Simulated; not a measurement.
# N2Ta2, a composed functional: a self-consistent calculation at fixed positions

Program: an electronic-structure code (development build), plane waves with its own PAW datasets. The cell is a slab in vacuum. It was generated, and needn't be a real material.

## Input

Lengths are in Å, energies in eV and positions fractional. Keys for the starting density, mixing and convergence are left out.

```yaml
crystal:
  lattice:
    - [2.99355, 0.0, 0.0]
    - [-1.343053, -2.73384, 0.0]
    - [0.0, 0.0, 21.09485074]
  atoms:
    - { symbol: "N", position: [0.976986, 0.943025, 0.46721752] }
    - { symbol: "N", position: [0.076636, 0.874537, 0.59705806] }
    - { symbol: Ta, position: [0.673226, 0.233606, 0.53178547] }
    - { symbol: Ta, position: [0.328951, 0.631248, 0.40294194] }
kpoints:
  mp_grid: { grid: [7, 7, 1], shift: [0.5, 0.0, 0.0] }
magnetization:
  spin_polarized: false
scf:
  occupations: { method: fermi_dirac }
  lower_state_search: "off"
hamiltonian:
  pseudopotentials: { kind: paw }
  xc: { exchange: r2scan, correlation: pbesol }
efield:
  axis: 3
  dipole_correction: true
  amplitude: 0.201
basis:
  ecutwfc: 500
```

## Result

- Free energy: -20684.9538 eV per cell, -5171.2384 eV per atom (its zero depends on the PAW datasets)
- Energy extrapolated to zero smearing: -20684.9293 eV per cell
- Valence electrons: 36
- k-points at the start of the run: 25
- Spin: not polarised

Electrons near each atom are the smooth valence density's integral over a sphere (radii in Å: N 1.02, Ta 1.40). The spheres may overlap, only waves up to 11 Å⁻¹ are summed, and the values aren't ionic charges.

| Atom | Electrons |
|---|---|
| N 1 | 5.13 |
| N 2 | 4.64 |
| Ta 3 | 11.38 |
| Ta 4 | 11.10 |

Long-wave Fourier components of the smooth valence density, as its integral over the cell times exp(-iG·r), in electrons:

| h k l | d, Å | Re | Im |
|---|---|---|---|
| 0 0 1 | 21.095 | -31.9 | -2.94 |
| 0 0 2 | 10.547 | 21.4 | 4.07 |
| 0 0 3 | 7.032 | -8.83 | -2.75 |
| 0 0 4 | 5.274 | -1.19 | -0.25 |
| 0 0 5 | 4.219 | 6.11 | 3.45 |
| 0 0 6 | 3.516 | -5.98 | -5.59 |
| 0 0 7 | 3.014 | 2.73 | 6.13 |
| 0 1 0 | 2.734 | 1.97 | 1.67 |
| 0 1 1 | 2.711 | 0.23 | 2.20 |
| 0 1 -1 | 2.711 | -4.54 | -3.51 |
| 1 0 0 | 2.687 | 0.55 | -0.75 |
| 1 0 1 | 2.665 | -3.26 | 1.63 |
| 1 0 -1 | 2.665 | 2.23 | -2.05 |
| 0 1 2 | 2.646 | -1.64 | -6.37 |

This state isn't known to be the ground state.
